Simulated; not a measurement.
# Y3F9, PBE: a self-consistent calculation at fixed positions

Program: an electronic-structure code (development build), plane waves with its own PAW datasets. The cell is a slab in vacuum. It was generated, and needn't be a real material.

## Input

Lengths are in Å, energies in eV and positions fractional. Keys for the starting density, mixing and convergence are left out.

```yaml
crystal:
  lattice:
    - [5.65647, 0.0, 0.0]
    - [-0.007981, 5.665246, 0.0]
    - [0.0, 0.0, 17.44411]
  atoms:
    - { symbol: "Y", position: [0.01869, 0.519778, 0.133591] }
    - { symbol: "Y", position: [0.454783, 0.998638, 0.129778] }
    - { symbol: "Y", position: [0.554863, 0.500983, 0.312872] }
    - { symbol: F, position: [0.51089, 0.581937, 0.127656] }
    - { symbol: F, position: [0.227594, 0.257468, 0.038418] }
    - { symbol: F, position: [0.281277, 0.706822, 0.033316] }
    - { symbol: F, position: [0.269595, 0.7157, 0.210045] }
    - { symbol: F, position: [0.236438, 0.266606, 0.214274] }
    - { symbol: F, position: [0.724176, 0.238378, 0.196183] }
    - { symbol: F, position: [0.752039, 0.730254, 0.197346] }
    - { symbol: F, position: [0.705137, 0.733579, 0.041046] }
    - { symbol: F, position: [0.697889, 0.236641, 0.048531] }
kpoints:
  mp_grid: { grid: [3, 3, 1], shift: [0.0, 0.5, 0.0] }
magnetization:
  spin_polarized: false
scf:
  occupations: { method: fermi_dirac }
  lower_state_search: "off"
hamiltonian:
  pseudopotentials: { kind: paw }
  xc: pbe
basis:
  ecutwfc: 420
```

## Result

- Free energy: -18826.8210 eV per cell, -1568.9017 eV per atom (its zero depends on the PAW datasets)
- Energy extrapolated to zero smearing: -18826.6267 eV per cell
- Valence electrons: 96
- k-points at the start of the run: 5
- Spin: not polarised

Electrons near each atom are the smooth valence density's integral over a sphere (radii in Å: Y 1.40, F 0.96). The spheres may overlap, only waves up to 11 Å⁻¹ are summed, and the values aren't ionic charges.

| Atom | Electrons |
|---|---|
| Y 1 | 8.61 |
| Y 2 | 8.61 |
| Y 3 | 8.42 |
| F 4 | 6.62 |
| F 5 | 6.58 |
| F 6 | 6.55 |
| F 7 | 6.71 |
| F 8 | 6.68 |
| F 9 | 6.67 |
| F 10 | 6.70 |
| F 11 | 6.51 |
| F 12 | 6.56 |

Long-wave Fourier components of the smooth valence density, as its integral over the cell times exp(-iG·r), in electrons:

| h k l | d, Å | Re | Im |
|---|---|---|---|
| 0 0 1 | 17.444 | 50.4 | -63.8 |
| 0 0 2 | 8.722 | -7.43 | -47.3 |
| 0 0 3 | 5.815 | -11.1 | -12.2 |
| 0 1 0 | 5.665 | -18.4 | 3.84 |
| 1 0 0 | 5.657 | -19.5 | -0.53 |
| 0 1 1 | 5.388 | -1.22 | 17.0 |
| 0 1 -1 | 5.388 | -5.96 | -11.5 |
| 1 0 1 | 5.381 | -5.64 | 11.3 |
| 1 0 -1 | 5.381 | -6.96 | -15.8 |
| 0 1 2 | 4.751 | 9.06 | 2.57 |
| 0 1 -2 | 4.751 | 2.68 | -2.18 |
| 1 0 2 | 4.746 | 0.87 | 3.01 |
| 1 0 -2 | 4.746 | 3.30 | -5.54 |
| 0 0 4 | 4.361 | 3.40 | -2.73 |

This state isn't known to be the ground state.
